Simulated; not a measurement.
# O4Os2, r2SCAN: a self-consistent calculation at fixed positions

Program: an electronic-structure code (development build), plane waves with its own PAW datasets. The cell is a slab in vacuum. It was generated, and needn't be a real material.

## Input

Lengths are in Å, energies in eV and positions fractional. Keys for the starting density, mixing and convergence are left out.

```yaml
crystal:
  lattice:
    - [4.575971, 0.0, 0.0]
    - [-0.028795, -3.196264, 0.0]
    - [0.0, 0.0, 20.70239436]
  atoms:
    - { symbol: O, position: [0.32477, 0.006447, 0.58941947] }
    - { symbol: O, position: [0.192783, 0.485955, 0.47876593] }
    - { symbol: O, position: [0.686824, 0.970629, 0.45328935] }
    - { symbol: O, position: [0.823961, 0.493472, 0.56105489] }
    - { symbol: Os, position: [0.995419, 0.00064, 0.52173157] }
    - { symbol: Os, position: [0.505483, 0.502515, 0.41058053] }
kpoints:
  mp_grid: { grid: [4, 6, 1], shift: [0.0, 0.5, 0.0] }
magnetization:
  spin_polarized: false
scf:
  occupations: { method: fermi_dirac }
  lower_state_search: "off"
hamiltonian:
  pseudopotentials: { kind: paw }
  xc: r2scan
efield:
  axis: 3
  dipole_correction: true
  amplitude: -0.18
basis:
  ecutwfc: 500
```

## Result

- Free energy: -25057.4506 eV per cell, -4176.2418 eV per atom (its zero depends on the PAW datasets)
- Energy extrapolated to zero smearing: -25057.3370 eV per cell
- Valence electrons: 56
- k-points at the start of the run: 12
- Spin: not polarised

Electrons near each atom are the smooth valence density's integral over a sphere (radii in Å: O 0.95, Os 1.40). The spheres may overlap, only waves up to 11 Å⁻¹ are summed, and the values aren't ionic charges.

| Atom | Electrons |
|---|---|
| O 1 | 5.32 |
| O 2 | 5.73 |
| O 3 | 5.74 |
| O 4 | 5.63 |
| Os 5 | 15.13 |
| Os 6 | 14.76 |

Long-wave Fourier components of the smooth valence density, as its integral over the cell times exp(-iG·r), in electrons:

| h k l | d, Å | Re | Im |
|---|---|---|---|
| 0 0 1 | 20.702 | -51.1 | -3.26 |
| 0 0 2 | 10.351 | 38.2 | 4.87 |
| 0 0 3 | 6.901 | -21.7 | -4.12 |
| 0 0 4 | 5.176 | 6.37 | 1.56 |
| 1 0 0 | 4.576 | -0.50 | 0.60 |
| 1 0 1 | 4.468 | 0.06 | 7.20 |
| 1 0 -1 | 4.468 | -3.13 | -8.75 |
| 1 0 2 | 4.185 | 4.21 | -12.5 |
| 1 0 -2 | 4.185 | 9.20 | 14.8 |
| 0 0 5 | 4.141 | 4.07 | 1.53 |
| 1 0 3 | 3.814 | -10.4 | 14.5 |
| 1 0 -3 | 3.814 | -15.0 | -16.9 |
| 0 0 6 | 3.450 | -8.43 | -3.92 |
| 1 0 4 | 3.428 | 16.0 | -13.6 |

This state isn't known to be the ground state.
